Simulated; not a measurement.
# Br6B2, PBE: a self-consistent calculation at fixed positions

Program: an electronic-structure code (development build), plane waves with its own PAW datasets. The cell is strained, with displaced atoms. It was generated, and needn't be a real material.

## Input

Lengths are in Å, energies in eV and positions fractional. Keys for the starting density, mixing and convergence are left out.

```yaml
crystal:
  lattice:
    - [6.506477, 0.006174, -0.162592]
    - [-3.247891, 5.754752, 0.200097]
    - [-0.174217, 0.146987, 6.944343]
  atoms:
    - { symbol: Br, position: [0.336712, 0.989109, 0.240497] }
    - { symbol: Br, position: [0.329504, 0.344104, 0.747915] }
    - { symbol: Br, position: [0.009341, 0.315372, 0.249981] }
    - { symbol: Br, position: [0.665701, 0.996093, 0.745615] }
    - { symbol: Br, position: [0.655041, 0.647162, 0.249274] }
    - { symbol: Br, position: [0.991471, 0.659174, 0.757427] }
    - { symbol: B, position: [0.326354, 0.66738, 0.251929] }
    - { symbol: B, position: [0.65974, 0.328217, 0.752257] }
kpoints:
  mp_grid: { grid: [3, 3, 3], shift: [0.5, 0.0, 0.0] }
magnetization:
  spin_polarized: false
scf:
  occupations: { method: fermi_dirac }
  lower_state_search: "off"
hamiltonian:
  pseudopotentials: { kind: paw }
  xc: pbe
basis:
  ecutwfc: 420
```

## Result

- Free energy: -17011.4693 eV per cell, -2126.4337 eV per atom (its zero depends on the PAW datasets)
- Energy extrapolated to zero smearing: -17011.4693 eV per cell
- Valence electrons: 48
- k-points at the start of the run: 14
- Spin: not polarised

Electrons near each atom are the smooth valence density's integral over a sphere (radii in Å: Br 1.40, B 1.15). The spheres may overlap, only waves up to 11 Å⁻¹ are summed, and the values aren't ionic charges.

| Atom | Electrons |
|---|---|
| Br 1 | 6.00 |
| Br 2 | 5.95 |
| Br 3 | 5.95 |
| Br 4 | 5.95 |
| Br 5 | 5.97 |
| Br 6 | 5.96 |
| B 7 | 2.27 |
| B 8 | 2.21 |

Long-wave Fourier components of the smooth valence density, as its integral over the cell times exp(-iG·r), in electrons:

| h k l | d, Å | Re | Im |
|---|---|---|---|
| 0 0 1 | 6.933 | 0.42 | -0.01 |
| 0 1 0 | 5.754 | -2.71 | -0.11 |
| 1 0 0 | 5.668 | -2.52 | -0.33 |
| 1 -1 0 | 5.652 | -1.68 | 0.89 |
| 1 -1 -1 | 4.525 | -3.38 | -0.36 |
| 0 1 1 | 4.522 | 2.94 | -0.11 |
| 1 0 -1 | 4.439 | 3.90 | -0.51 |
| 1 0 1 | 4.340 | -3.54 | 0.07 |
| 0 1 -1 | 4.339 | -2.77 | 0.57 |
| 1 -1 1 | 4.249 | 2.74 | -0.72 |
| 0 0 2 | 3.467 | -23.9 | -0.33 |
| 1 1 0 | 3.309 | -6.76 | -0.48 |
| 1 -2 0 | 3.299 | -9.24 | 1.07 |
| 2 -1 0 | 3.250 | -5.80 | 0.29 |

This state isn't known to be the ground state.
